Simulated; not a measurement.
# HfF, PBE: a self-consistent calculation at fixed positions

Program: an electronic-structure code (development build), plane waves with its own PAW datasets. The system is an isolated atom, molecule or cluster in a periodic box.

## Input

Lengths are in Å, energies in eV and positions fractional. Keys for the starting density, mixing and convergence are left out.

```yaml
crystal:
  lattice:
    - [9.490368, 0.0, 0.0]
    - [0.0, 6.280636, 0.0]
    - [0.0, 0.0, 10.224622]
  atoms:
    - { symbol: Hf, position: [0.795628, 0.558174, 0.077112] }
    - { symbol: F, position: [0.711341, 0.449748, 0.275823] }
kpoints:
  mp_grid: { grid: [1, 1, 1], shift: [0.0, 0.0, 0.0] }
magnetization:
  spin_polarized: false
scf:
  occupations: { method: fermi_dirac }
  lower_state_search: "off"
hamiltonian:
  pseudopotentials: { kind: paw }
  xc: pbe
basis:
  ecutwfc: 420
```

## Result

- Free energy: -16525.3045 eV per cell, -8262.6522 eV per atom (its zero depends on the PAW datasets)
- Energy extrapolated to zero smearing: -16525.1746 eV per cell
- Valence electrons: 33
- k-points at the start of the run: 1
- Spin: not polarised

Electrons near each atom are the smooth valence density's integral over a sphere (radii in Å: Hf 1.40, F 0.96). The spheres may overlap, only waves up to 11 Å⁻¹ are summed, and the values aren't ionic charges.

| Atom | Electrons |
|---|---|
| Hf 1 | 23.47 |
| F 2 | 6.57 |

Long-wave Fourier components of the smooth valence density, as its integral over the cell times exp(-iG·r), in electrons:

| h k l | d, Å | Re | Im |
|---|---|---|---|
| 0 0 1 | 10.225 | 20.6 | -18.5 |
| 1 0 0 | 9.490 | 5.17 | 30.3 |
| 1 0 1 | 6.956 | 23.2 | 17.3 |
| 1 0 -1 | 6.956 | -10.9 | 20.2 |
| 0 1 0 | 6.281 | -27.8 | 5.99 |
| 0 1 1 | 5.352 | -15.5 | 23.1 |
| 0 1 -1 | 5.352 | -18.8 | -8.57 |
| 1 1 0 | 5.238 | -9.71 | -23.0 |
| 1 -1 0 | 5.238 | 1.22 | -28.4 |
| 0 0 2 | 5.112 | 6.18 | -15.9 |
| 2 0 0 | 4.745 | -23.7 | 8.50 |
| 1 1 1 | 4.662 | -25.1 | -11.4 |
| 1 1 -1 | 4.662 | 1.34 | -16.6 |
| 1 -1 1 | 4.662 | -14.7 | -17.9 |

This state isn't known to be the ground state.
